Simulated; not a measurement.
# Mg12, PBE: a self-consistent calculation at fixed positions

Program: an electronic-structure code (development build), plane waves with its own PAW datasets. The cell is a slab in vacuum. It was generated, and needn't be a real material.

## Input

Lengths are in Å, energies in eV and positions fractional. Keys for the starting density, mixing and convergence are left out.

```yaml
crystal:
  lattice:
    - [5.101571, 0.0, 0.0]
    - [0.023753, 3.1481, 0.0]
    - [0.0, 0.0, 24.005219]
  atoms:
    - { symbol: Mg, position: [0.308274, 0.469514, 0.026064] }
    - { symbol: Mg, position: [0.230801, 0.035337, 0.154669] }
    - { symbol: Mg, position: [0.223621, 0.499161, 0.272041] }
    - { symbol: Mg, position: [0.216754, 0.943618, 0.387855] }
    - { symbol: Mg, position: [0.16372, 0.4537, 0.486274] }
    - { symbol: Mg, position: [0.227784, 0.001205, 0.617661] }
    - { symbol: Mg, position: [0.792989, 0.012561, 0.075895] }
    - { symbol: Mg, position: [0.760015, 0.501687, 0.196929] }
    - { symbol: Mg, position: [0.70684, 0.095945, 0.306614] }
    - { symbol: Mg, position: [0.746417, 0.515062, 0.413365] }
    - { symbol: Mg, position: [0.760389, 0.941415, 0.528872] }
    - { symbol: Mg, position: [0.71017, 0.50642, 0.634141] }
kpoints:
  mp_grid: { grid: [4, 6, 1], shift: [0.5, 0.0, 0.0] }
magnetization:
  spin_polarized: false
scf:
  occupations: { method: fermi_dirac }
  lower_state_search: "off"
hamiltonian:
  pseudopotentials: { kind: paw }
  xc: pbe
basis:
  ecutwfc: 420
```

## Result

- Free energy: -23083.3612 eV per cell, -1923.6134 eV per atom (its zero depends on the PAW datasets)
- Energy extrapolated to zero smearing: -23083.2677 eV per cell
- Valence electrons: 120
- k-points at the start of the run: 12
- Spin: not polarised

Electrons near each atom are the smooth valence density's integral over a sphere (radii in Å: Mg 1.40). The spheres may overlap, only waves up to 11 Å⁻¹ are summed, and the values aren't ionic charges.

| Atom | Electrons |
|---|---|
| Mg 1 | 8.77 |
| Mg 2 | 8.87 |
| Mg 3 | 8.92 |
| Mg 4 | 8.98 |
| Mg 5 | 9.00 |
| Mg 6 | 8.85 |
| Mg 7 | 8.84 |
| Mg 8 | 8.91 |
| Mg 9 | 8.95 |
| Mg 10 | 8.99 |
| Mg 11 | 8.95 |
| Mg 12 | 8.89 |

Long-wave Fourier components of the smooth valence density, as its integral over the cell times exp(-iG·r), in electrons:

| h k l | d, Å | Re | Im |
|---|---|---|---|
| 0 0 1 | 24.005 | -27.0 | -39.4 |
| 0 0 2 | 12.003 | 11.4 | -20.0 |
| 0 0 3 | 8.002 | 6.12 | 0.30 |
| 0 0 4 | 6.001 | -7.39 | -5.04 |
| 1 0 0 | 5.101 | 5.63 | 1.37 |
| 1 0 1 | 4.990 | -5.94 | -8.73 |
| 1 0 -1 | 4.990 | -4.54 | -2.19 |
| 0 0 5 | 4.801 | 9.54 | -16.6 |
| 1 0 2 | 4.695 | 6.52 | -2.91 |
| 1 0 -2 | 4.695 | 0.30 | -2.53 |
| 1 0 3 | 4.302 | -11.1 | -6.04 |
| 1 0 -3 | 4.302 | -8.36 | -0.27 |
| 0 0 6 | 4.001 | 5.49 | 4.07 |
| 1 0 4 | 3.887 | 4.99 | -0.52 |

This state isn't known to be the ground state.
